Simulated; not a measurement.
# Y4Mo2B4C2, a composed functional: a self-consistent calculation at fixed positions

Program: an electronic-structure code (development build), plane waves with its own PAW datasets. The cell is a known structure type with other elements put in, then strained and with its atoms displaced. It was generated, and needn't be a real material.

## Input

Lengths are in Å, energies in eV and positions fractional. Keys for the starting density, mixing and convergence are left out.

```yaml
crystal:
  lattice:
    - [6.525909, 0.15819, -0.159825]
    - [0.15819, 6.224874, -0.046685]
    - [-0.096463, -0.028177, 3.836416]
  atoms:
    - { symbol: "Y", position: [0.174214, 0.667304, 0.487275] }
    - { symbol: "Y", position: [0.320312, 0.174763, 0.504221] }
    - { symbol: "Y", position: [0.812666, 0.33388, 0.49405] }
    - { symbol: "Y", position: [0.673129, 0.819709, 0.509765] }
    - { symbol: Mo, position: [0.993983, 0.004742, 0.990705] }
    - { symbol: Mo, position: [0.502797, 0.495311, 0.988962] }
    - { symbol: B, position: [0.634947, 0.12403, 0.990835] }
    - { symbol: B, position: [0.883256, 0.627584, 0.993884] }
    - { symbol: B, position: [0.388061, 0.870938, 0.006489] }
    - { symbol: B, position: [0.133902, 0.372324, 0.997328] }
    - { symbol: C, position: [0.994027, 0.000751, 0.491405] }
    - { symbol: C, position: [0.491024, 0.496485, 0.507483] }
kpoints:
  mp_grid: { grid: [3, 3, 5], shift: [0.0, 0.5, 0.0] }
magnetization:
  spin_polarized: false
scf:
  occupations: { method: fermi_dirac }
  lower_state_search: "off"
hamiltonian:
  pseudopotentials: { kind: paw }
  xc: { exchange: slater, correlation: lyp }
basis:
  ecutwfc: 420
```

## Result

- Free energy: -25449.8097 eV per cell, -2120.8175 eV per atom (its zero depends on the PAW datasets)
- Energy extrapolated to zero smearing: -25449.6668 eV per cell
- Valence electrons: 92
- k-points at the start of the run: 23
- Spin: not polarised

Electrons near each atom are the smooth valence density's integral over a sphere (radii in Å: Y 1.40, Mo 1.40, B 1.15, C 1.06). The spheres may overlap, only waves up to 11 Å⁻¹ are summed, and the values aren't ionic charges.

| Atom | Electrons |
|---|---|
| Y 1 | 9.35 |
| Y 2 | 9.31 |
| Y 3 | 9.38 |
| Y 4 | 9.32 |
| Mo 5 | 13.29 |
| Mo 6 | 13.37 |
| B 7 | 2.66 |
| B 8 | 2.63 |
| B 9 | 2.59 |
| B 10 | 2.64 |
| C 11 | 4.18 |
| C 12 | 4.27 |

Long-wave Fourier components of the smooth valence density, as its integral over the cell times exp(-iG·r), in electrons:

| h k l | d, Å | Re | Im |
|---|---|---|---|
| 1 0 0 | 6.514 | -0.50 | 0.83 |
| 0 1 0 | 6.219 | -1.07 | -0.58 |
| 1 1 0 | 4.612 | 16.9 | 0.56 |
| 1 -1 0 | 4.392 | 17.2 | 0.18 |
| 0 0 1 | 3.833 | -6.52 | 1.16 |
| 1 0 -1 | 3.377 | 0.86 | 1.36 |
| 0 1 -1 | 3.282 | 0.57 | -0.66 |
| 2 0 0 | 3.257 | 7.28 | -0.08 |
| 0 1 1 | 3.244 | 0.86 | -0.34 |
| 1 0 1 | 3.235 | -0.28 | -0.40 |
| 0 2 0 | 3.109 | 8.32 | -0.12 |
| 1 1 -1 | 3.014 | 12.3 | 0.15 |
| 2 1 0 | 2.945 | 11.1 | 1.80 |
| 1 -1 -1 | 2.922 | 11.8 | -1.15 |

This state isn't known to be the ground state.
